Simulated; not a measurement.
# Tl2Cl6, r2SCAN: a self-consistent calculation at fixed positions

Program: an electronic-structure code (development build), plane waves with its own PAW datasets. The cell is a known structure type with other elements put in, at an estimated volume. It was generated, and needn't be a real material.

## Input

Lengths are in Å, energies in eV and positions fractional. Keys for the starting density, mixing and convergence are left out.

```yaml
crystal:
  lattice:
    - [3.233168, 5.589226, 0.0]
    - [3.233168, -5.589226, 0.0]
    - [2.118205, 0.0, -5.977978]
  atoms:
    - { symbol: Tl, position: [0.16643, 0.83357, 0.5] }
    - { symbol: Tl, position: [0.83357, 0.16643, 0.5] }
    - { symbol: Cl, position: [0.57835, 0.93139, 0.2605] }
    - { symbol: Cl, position: [0.06861, 0.42165, 0.7395] }
    - { symbol: Cl, position: [0.42165, 0.06861, 0.7395] }
    - { symbol: Cl, position: [0.93139, 0.57835, 0.2605] }
    - { symbol: Cl, position: [0.77688, 0.77688, 0.74341] }
    - { symbol: Cl, position: [0.22312, 0.22312, 0.25659] }
kpoints:
  mp_grid: { grid: [4, 4, 3], shift: [0.5, 0.5, 0.5] }
magnetization:
  spin_polarized: false
scf:
  occupations: { method: fermi_dirac }
  lower_state_search: "off"
hamiltonian:
  pseudopotentials: { kind: paw }
  xc: r2scan
basis:
  ecutwfc: 500
```

## Result

- Free energy: -29424.9970 eV per cell, -3678.1246 eV per atom (its zero depends on the PAW datasets)
- Energy extrapolated to zero smearing: -29424.9970 eV per cell
- Valence electrons: 68
- k-points at the start of the run: 16
- Spin: not polarised

Electrons near each atom are the smooth valence density's integral over a sphere (radii in Å: Tl 1.40, Cl 1.28). The spheres may overlap, only waves up to 11 Å⁻¹ are summed, and the values aren't ionic charges.

| Atom | Electrons |
|---|---|
| Tl 1 | 11.27 |
| Tl 2 | 11.27 |
| Cl 3 | 6.23 |
| Cl 4 | 6.23 |
| Cl 5 | 6.23 |
| Cl 6 | 6.23 |
| Cl 7 | 6.22 |
| Cl 8 | 6.22 |

Long-wave Fourier components of the smooth valence density, as its integral over the cell times exp(-iG·r), in electrons:

| h k l | d, Å | Re | Im |
|---|---|---|---|
| 0 0 1 | 5.978 | -23.3 | 0.00 |
| 1 -1 0 | 5.589 | -12.6 | 0.00 |
| 0 1 0 | 5.351 | 12.3 | 0.00 |
| 1 0 0 | 5.351 | 12.3 | 0.00 |
| 0 1 1 | 4.737 | -10.7 | 0.00 |
| 1 0 1 | 4.737 | -10.7 | 0.00 |
| 1 -1 1 | 4.083 | 9.08 | 0.00 |
| 1 -1 -1 | 4.083 | 9.08 | 0.00 |
| 0 1 -1 | 3.509 | -7.14 | 0.00 |
| 1 0 -1 | 3.509 | -7.14 | 0.00 |
| 1 -2 0 | 3.179 | -13.7 | 0.00 |
| 2 -1 0 | 3.179 | -13.7 | 0.00 |
| 1 1 1 | 3.178 | -14.8 | 0.00 |
| 1 1 0 | 3.047 | -6.98 | 0.00 |

This state isn't known to be the ground state.
